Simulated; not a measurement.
# CoO2H2, a composed functional: a self-consistent calculation at fixed positions

Program: an electronic-structure code (development build), plane waves with its own PAW datasets. The cell is a known structure type with other elements put in, at an estimated volume. It was generated, and needn't be a real material.

## Input

Lengths are in Å, energies in eV and positions fractional. Keys for the starting density, mixing and convergence are left out.

```yaml
crystal:
  lattice:
    - [3.155431, 0.0, 0.0]
    - [-1.577716, 2.732685, 0.0]
    - [0.0, 0.0, 4.648176]
  atoms:
    - { symbol: Co, position: [0.0, 0.0, 0.0], spin: 3.0 }
    - { symbol: O, position: [0.3333, 0.6667, 0.2153] }
    - { symbol: O, position: [0.6667, 0.3333, 0.7847] }
    - { symbol: H, position: [0.3333, 0.6667, 0.4537] }
    - { symbol: H, position: [0.6667, 0.3333, 0.5463] }
kpoints:
  mp_grid: { grid: [7, 7, 4], shift: [0, 0, 0] }
magnetization:
  spin_polarized: true
scf:
  occupations: { method: methfessel_paxton, width: 0.2722 }
hamiltonian:
  pseudopotentials: { kind: paw }
  xc:
    exchange: pbe
    correlation: pbe
    exx: { coeff: 0.41, omega: 0.288 }
basis:
  ecutwfc: 420
```

## Result

- Free energy: -6290.4959 eV per cell, -1258.0992 eV per atom (its zero depends on the PAW datasets)
- Energy extrapolated to zero smearing: -6290.4959 eV per cell
- Valence electrons: 31
- k-points at the start of the run: 60
- Spin: collinear
- Total spin moment of the cell: about 3.0 μB

Electrons near each atom are the smooth valence density's integral over a sphere (radii in Å: Co 1.39, O 0.95, H 0.66). The spheres may overlap, only waves up to 11 Å⁻¹ are summed, and the values aren't ionic charges. The spin moments are the program's own, from other spheres that don't overlap.

| Atom | Electrons | Spin moment, μB |
|---|---|---|
| Co 1 | 16.54 | 2.68 |
| O 2 | 5.83 | 0.06 |
| O 3 | 5.83 | 0.06 |
| H 4 | 0.76 | 0.00 |
| H 5 | 0.76 | 0.00 |

Long-wave Fourier components of the smooth valence density, as its integral over the cell times exp(-iG·r), in electrons:

| h k l | d, Å | Re | Im |
|---|---|---|---|
| 0 0 1 | 4.648 | 15.6 | 0.00 |
| 1 0 0 | 2.733 | 7.21 | 0.00 |
| 0 1 0 | 2.733 | 7.21 | 0.00 |
| 1 -1 0 | 2.733 | 7.24 | 0.00 |
| 0 1 1 | 2.356 | 16.9 | 0.00 |
| 0 1 -1 | 2.356 | 3.95 | 0.00 |
| 1 0 1 | 2.356 | 3.95 | 0.00 |
| 1 0 -1 | 2.356 | 16.9 | 0.00 |
| 1 -1 1 | 2.356 | 16.9 | 0.00 |
| 1 -1 -1 | 2.356 | 4.02 | 0.00 |
| 0 0 2 | 2.324 | 4.60 | 0.00 |
| 1 0 2 | 1.770 | 9.11 | 0.00 |
| 1 0 -2 | 1.770 | 12.3 | 0.00 |
| 0 1 2 | 1.770 | 12.3 | 0.00 |

This state isn't known to be the ground state.
